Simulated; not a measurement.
# Te2Tm2, PBE +U: a self-consistent calculation at fixed positions

Program: an electronic-structure code (development build), plane waves with its own PAW datasets. The cell matches entry 1540127 of the Crystallography Open Database, at 1.032 times its volume per atom.

## Input

Lengths are in Å, energies in eV and positions fractional. Keys for the starting density, mixing and convergence are left out.

```yaml
crystal:
  lattice:
    - [3.05675355, 3.05675355, 6.1135071]
    - [6.1135071, 3.05675355, 3.05675355]
    - [3.05675355, 6.1135071, 3.05675355]
  atoms:
    - { symbol: Te, position: [0.0, 0.0, 0.0], spin: 0.0 }
    - { symbol: Te, position: [0.5, 0.5, 0.5], spin: 0.0 }
    - { symbol: Tm, position: [0.25, 0.25, 0.25], spin: 2.0 }
    - { symbol: Tm, position: [0.75, 0.75, 0.75], spin: -2.0 }
kpoints:
  mp_grid: { grid: [5, 5, 5], shift: [0.5, 0.5, 0.5] }
magnetization:
  spin_polarized: true
scf:
  occupations: { method: fermi_dirac, width: 0.0766 }
hamiltonian:
  pseudopotentials: { kind: paw }
  xc: pbe
  hubbard: { projectors: atomic, sites: [{ species: Tm, l: f, u_eff: 6.53 }] }
basis:
  ecutwfc: 420
```

## Result

- Free energy: -39788.1809 eV per cell, -9947.0452 eV per atom (its zero depends on the PAW datasets)
- Energy extrapolated to zero smearing: -39788.1792 eV per cell
- Valence electrons: 78
- k-points at the start of the run: 63 (the crystal's symmetry wasn't imposed)
- Spin: collinear
- Total spin moment of the cell: about 0.0 μB

Electrons near each atom are the smooth valence density's integral over a sphere (radii in Å: Te 1.40, Tm 1.40). The spheres may overlap, only waves up to 11 Å⁻¹ are summed, and the values aren't ionic charges. The spin moments are the program's own, from other spheres that don't overlap.

| Atom | Electrons | Spin moment, μB |
|---|---|---|
| Te 1 | 14.33 | 0.00 |
| Te 2 | 14.33 | 0.00 |
| Tm 3 | 20.93 | 1.01 |
| Tm 4 | 20.93 | -1.01 |

Long-wave Fourier components of the smooth valence density, as its integral over the cell times exp(-iG·r), in electrons:

| h k l | d, Å | Re | Im |
|---|---|---|---|
| 0 1 1 | 3.530 | -13.0 | 0.00 |
| 1 0 1 | 3.530 | -13.0 | 0.00 |
| 1 1 0 | 3.530 | -13.0 | 0.00 |
| 2 2 2 | 3.530 | -13.0 | 0.00 |
| 1 1 2 | 3.057 | 51.3 | 0.00 |
| 1 2 1 | 3.057 | 51.3 | 0.00 |
| 2 1 1 | 3.057 | 51.3 | 0.00 |
| 0 1 -1 | 2.162 | 38.4 | 0.00 |
| 1 0 -1 | 2.162 | 38.4 | 0.00 |
| 1 -1 0 | 2.162 | 38.4 | 0.00 |
| 2 3 3 | 2.162 | 38.4 | 0.00 |
| 3 2 3 | 2.162 | 38.4 | 0.00 |
| 3 3 2 | 2.162 | 38.4 | 0.00 |
| 0 0 2 | 1.843 | -11.1 | 0.00 |

This state isn't known to be the ground state. An open f shell has many self-consistent states, and a run often ends in a higher one.
